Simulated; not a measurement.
# Ga2Se4Tl2, BLYP with spin-orbit coupling: a self-consistent calculation at fixed positions

Program: an electronic-structure code (development build), plane waves with its own PAW datasets. The cell is a known structure type with other elements put in, at an estimated volume. It was generated, and needn't be a real material.

## Input

Lengths are in Å, energies in eV and positions fractional. Keys for the starting density, mixing and convergence are left out.

```yaml
crystal:
  lattice:
    - [0.0, 0.0, 6.581334]
    - [4.040354, -4.040354, 3.290667]
    - [4.040354, 4.040354, -3.290667]
  atoms:
    - { symbol: Ga, position: [0.75, 0.5, 0.5] }
    - { symbol: Ga, position: [0.25, 0.5, 0.5] }
    - { symbol: Se, position: [0.67, 0.5, 0.84] }
    - { symbol: Se, position: [0.17, 0.16, 0.5] }
    - { symbol: Se, position: [0.33, 0.5, 0.16] }
    - { symbol: Se, position: [0.83, 0.84, 0.5] }
    - { symbol: Tl, position: [0.25, 0.0, 0.0] }
    - { symbol: Tl, position: [0.75, 0.0, 0.0] }
kpoints:
  mp_grid: { grid: [4, 3, 3], shift: [0.0, 0.5, 0.5] }
magnetization:
  noncollinear: true
  spin_orbit: true
scf:
  occupations: { method: gaussian, width: 0.0203 }
hamiltonian:
  pseudopotentials: { kind: paw_fr }
  xc: blyp
basis:
  ecutwfc: 420
```

## Result

- Free energy: -52528.1632 eV per cell, -6566.0204 eV per atom (its zero depends on the PAW datasets)
- Energy extrapolated to zero smearing: -52528.1632 eV per cell
- Valence electrons: 116
- k-points at the start of the run: 14
- Spin: spinor wavefunctions, with every site's spin moment under 0.01 μB

Electrons near each atom are the smooth valence density's integral over a sphere (radii in Å: Ga 1.40, Se 1.40, Tl 1.40). The spheres may overlap, only waves up to 11 Å⁻¹ are summed, and the values aren't ionic charges.

| Atom | Electrons |
|---|---|
| Ga 1 | 11.91 |
| Ga 2 | 11.91 |
| Se 3 | 15.00 |
| Se 4 | 15.00 |
| Se 5 | 15.00 |
| Se 6 | 15.00 |
| Tl 7 | 11.13 |
| Tl 8 | 11.13 |

Long-wave Fourier components of the smooth valence density, as its integral over the cell times exp(-iG·r), in electrons:

| h k l | d, Å | Re | Im |
|---|---|---|---|
| 0 0 1 | 5.714 | -14.8 | 0.00 |
| 0 1 0 | 5.714 | -14.8 | 0.00 |
| 0 1 1 | 4.040 | 11.1 | 0.00 |
| 0 1 -1 | 4.040 | 11.1 | 0.00 |
| 2 1 -1 | 3.291 | 12.4 | 0.00 |
| 1 0 1 | 3.168 | -33.5 | 0.00 |
| 1 0 -2 | 3.168 | 33.5 | 0.00 |
| 1 1 1 | 3.168 | 33.5 | 0.00 |
| 1 1 -2 | 3.168 | -33.5 | 0.00 |
| 1 2 0 | 3.168 | -33.5 | 0.00 |
| 1 2 -1 | 3.168 | 33.5 | 0.00 |
| 1 -1 0 | 3.168 | 33.5 | 0.00 |
| 1 -1 -1 | 3.168 | -33.5 | 0.00 |
| 0 0 2 | 2.857 | 42.5 | 0.00 |

This state isn't known to be the ground state.
